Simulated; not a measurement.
# Pb2Ge2K2S8, a composed functional: a self-consistent calculation at fixed positions

Program: an electronic-structure code (development build), plane waves with its own PAW datasets. The cell is a known structure type with other elements put in, at an estimated volume. It was generated, and needn't be a real material.

## Input

Lengths are in Å, energies in eV and positions fractional. Keys for the starting density, mixing and convergence are left out.

```yaml
crystal:
  lattice:
    - [6.456051, 0.0, 0.0]
    - [0.0, 6.66998, 0.0]
    - [-2.682917, 0.0, 8.222968]
  atoms:
    - { symbol: Pb, position: [0.23042, 0.48217, 0.55148] }
    - { symbol: Pb, position: [0.76958, 0.98217, 0.44852] }
    - { symbol: Ge, position: [0.77893, 0.51702, 0.67611] }
    - { symbol: Ge, position: [0.22107, 0.01702, 0.32389] }
    - { symbol: K, position: [0.26569, 0.5009, 0.06317] }
    - { symbol: K, position: [0.73431, 0.0009, 0.93683] }
    - { symbol: S, position: [0.5771, 0.5186, 0.83662] }
    - { symbol: S, position: [0.4229, 0.0186, 0.16338] }
    - { symbol: S, position: [0.0282, 0.75584, 0.7201] }
    - { symbol: S, position: [0.9718, 0.25584, 0.2799] }
    - { symbol: S, position: [0.9861, 0.24658, 0.70269] }
    - { symbol: S, position: [0.0139, 0.74658, 0.29731] }
    - { symbol: S, position: [0.56673, 0.5804, 0.42636] }
    - { symbol: S, position: [0.43327, 0.0804, 0.57364] }
kpoints:
  mp_grid: { grid: [3, 3, 3], shift: [0.0, 0.5, 0.5] }
magnetization:
  spin_polarized: false
scf:
  occupations: { method: gaussian, width: 0.0237 }
  lower_state_search: "off"
hamiltonian:
  pseudopotentials: { kind: paw }
  xc: { exchange: { rpbe: 0.3, rpw86: 0.7 }, correlation: lyp }
basis:
  ecutwfc: 420
```

## Result

- Free energy: -42972.4177 eV per cell, -3069.4584 eV per atom (its zero depends on the PAW datasets)
- Energy extrapolated to zero smearing: -42972.4156 eV per cell
- Valence electrons: 122
- k-points at the start of the run: 10
- Spin: not polarised

Electrons near each atom are the smooth valence density's integral over a sphere (radii in Å: Pb 1.40, Ge 1.40, K 1.40, S 1.32). The spheres may overlap, only waves up to 11 Å⁻¹ are summed, and the values aren't ionic charges.

| Atom | Electrons |
|---|---|
| Pb 1 | 11.92 |
| Pb 2 | 11.92 |
| Ge 3 | 13.51 |
| Ge 4 | 13.51 |
| K 5 | 7.81 |
| K 6 | 7.81 |
| S 7 | 5.37 |
| S 8 | 5.37 |
| S 9 | 5.37 |
| S 10 | 5.37 |
| S 11 | 5.37 |
| S 12 | 5.37 |
| S 13 | 5.38 |
| S 14 | 5.38 |

Long-wave Fourier components of the smooth valence density, as its integral over the cell times exp(-iG·r), in electrons:

| h k l | d, Å | Re | Im |
|---|---|---|---|
| 0 0 1 | 8.223 | -29.9 | 0.00 |
| 1 0 0 | 6.138 | 7.61 | 0.00 |
| 1 0 -1 | 5.868 | 14.2 | 0.00 |
| 0 1 1 | 5.180 | -0.70 | -26.4 |
| 0 1 -1 | 5.180 | 0.70 | 26.4 |
| 1 1 0 | 4.516 | -4.48 | 3.82 |
| 1 -1 0 | 4.516 | 4.48 | 3.82 |
| 1 1 -1 | 4.406 | 5.30 | 4.97 |
| 1 -1 -1 | 4.406 | -5.30 | 4.97 |
| 1 0 1 | 4.318 | -25.8 | 0.00 |
| 0 0 2 | 4.112 | -1.93 | 0.00 |
| 1 0 -2 | 4.045 | -7.25 | 0.00 |
| 1 1 1 | 3.625 | 2.43 | 2.55 |
| 1 -1 1 | 3.625 | -2.43 | 2.55 |

This state isn't known to be the ground state.
